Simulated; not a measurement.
# O8Co2Cs3Li, LDA +U: a self-consistent calculation at fixed positions

Program: an electronic-structure code (development build), plane waves with its own PAW datasets. The cell is a known structure type with other elements put in, at an estimated volume. It was generated, and needn't be a real material.

## Input

Lengths are in Å, energies in eV and positions fractional. Keys for the starting density, mixing and convergence are left out.

```yaml
crystal:
  lattice:
    - [5.9903508, 0.0, 0.0]
    - [-2.9951754, 5.1877991, 0.0]
    - [0.0, 0.0, 7.69296796]
  atoms:
    - { symbol: O, position: [0.1812, 0.8188, 0.3025] }
    - { symbol: O, position: [0.1812, 0.3624, 0.3025] }
    - { symbol: O, position: [0.6376, 0.8188, 0.3025] }
    - { symbol: O, position: [0.8188, 0.1812, 0.6975] }
    - { symbol: O, position: [0.3624, 0.1812, 0.6975] }
    - { symbol: O, position: [0.8188, 0.6376, 0.6975] }
    - { symbol: O, position: [0.33333, 0.66667, 0.0114] }
    - { symbol: O, position: [0.66667, 0.33333, 0.9886] }
    - { symbol: Co, position: [0.33333, 0.66667, 0.22657], spin: 3.0 }
    - { symbol: Co, position: [0.66667, 0.33333, 0.77343], spin: 3.0 }
    - { symbol: Cs, position: [0.33333, 0.66667, 0.66767] }
    - { symbol: Cs, position: [0.66667, 0.33333, 0.33233] }
    - { symbol: Li, position: [0.0, 0.0, 0.5] }
    - { symbol: Cs, position: [0.0, 0.0, 0.0] }
kpoints:
  mp_grid: { grid: [4, 4, 3], shift: [0.0, 0.0, 0.0] }
magnetization:
  spin_polarized: true
scf:
  occupations: { method: methfessel_paxton, width: 0.0405 }
hamiltonian:
  pseudopotentials: { kind: paw }
  xc: lda
  hubbard:
    projectors: all-electron-ortho-atomic
    sites: [{ species: Co, l: d, u_eff: 6.78 }]
basis:
  ecutwfc: 420
```

## Result

- Free energy: -31266.9444 eV per cell, -2233.3532 eV per atom (its zero depends on the PAW datasets)
- Energy extrapolated to zero smearing: -31266.9444 eV per cell
- Valence electrons: 112
- k-points at the start of the run: 26 (the crystal's symmetry wasn't imposed)
- Spin: collinear
- Total spin moment of the cell: about 2.0 μB

Electrons near each atom are the smooth valence density's integral over a sphere (radii in Å: O 0.95, Co 1.39, Cs 1.40, Li 1.40). The spheres may overlap, only waves up to 11 Å⁻¹ are summed, and the values aren't ionic charges. The spin moments are the program's own, from other spheres that don't overlap.

| Atom | Electrons | Spin moment, μB |
|---|---|---|
| O 1 | 5.55 | 0.09 |
| O 2 | 5.55 | 0.07 |
| O 3 | 5.56 | 0.04 |
| O 4 | 5.56 | 0.04 |
| O 5 | 5.55 | 0.09 |
| O 6 | 5.55 | 0.07 |
| O 7 | 5.54 | 0.08 |
| O 8 | 5.54 | 0.08 |
| Co 9 | 19.39 | 0.54 |
| Co 10 | 19.39 | 0.54 |
| Cs 11 | 6.69 | 0.01 |
| Cs 12 | 6.69 | 0.01 |
| Li 13 | 2.40 | 0.00 |
| Cs 14 | 6.68 | 0.01 |

Long-wave Fourier components of the smooth valence density, as its integral over the cell times exp(-iG·r), in electrons:

| h k l | d, Å | Re | Im |
|---|---|---|---|
| 0 0 1 | 7.693 | 2.45 | 0.00 |
| 0 1 0 | 5.188 | -16.1 | 0.00 |
| 1 0 0 | 5.188 | -16.1 | 0.00 |
| 1 -1 0 | 5.188 | -16.1 | 0.00 |
| 0 1 1 | 4.301 | 25.4 | 0.00 |
| 0 1 -1 | 4.301 | -30.1 | 0.00 |
| 1 0 1 | 4.301 | -30.1 | -0.01 |
| 1 0 -1 | 4.301 | 25.4 | -0.01 |
| 1 -1 1 | 4.301 | 25.4 | -0.01 |
| 1 -1 -1 | 4.301 | -30.1 | -0.01 |
| 0 0 2 | 3.846 | -38.2 | 0.00 |
| 0 1 2 | 3.090 | 19.0 | 0.00 |
| 0 1 -2 | 3.090 | 6.41 | 0.00 |
| 1 0 2 | 3.090 | 6.41 | -0.10 |

This state isn't known to be the ground state.
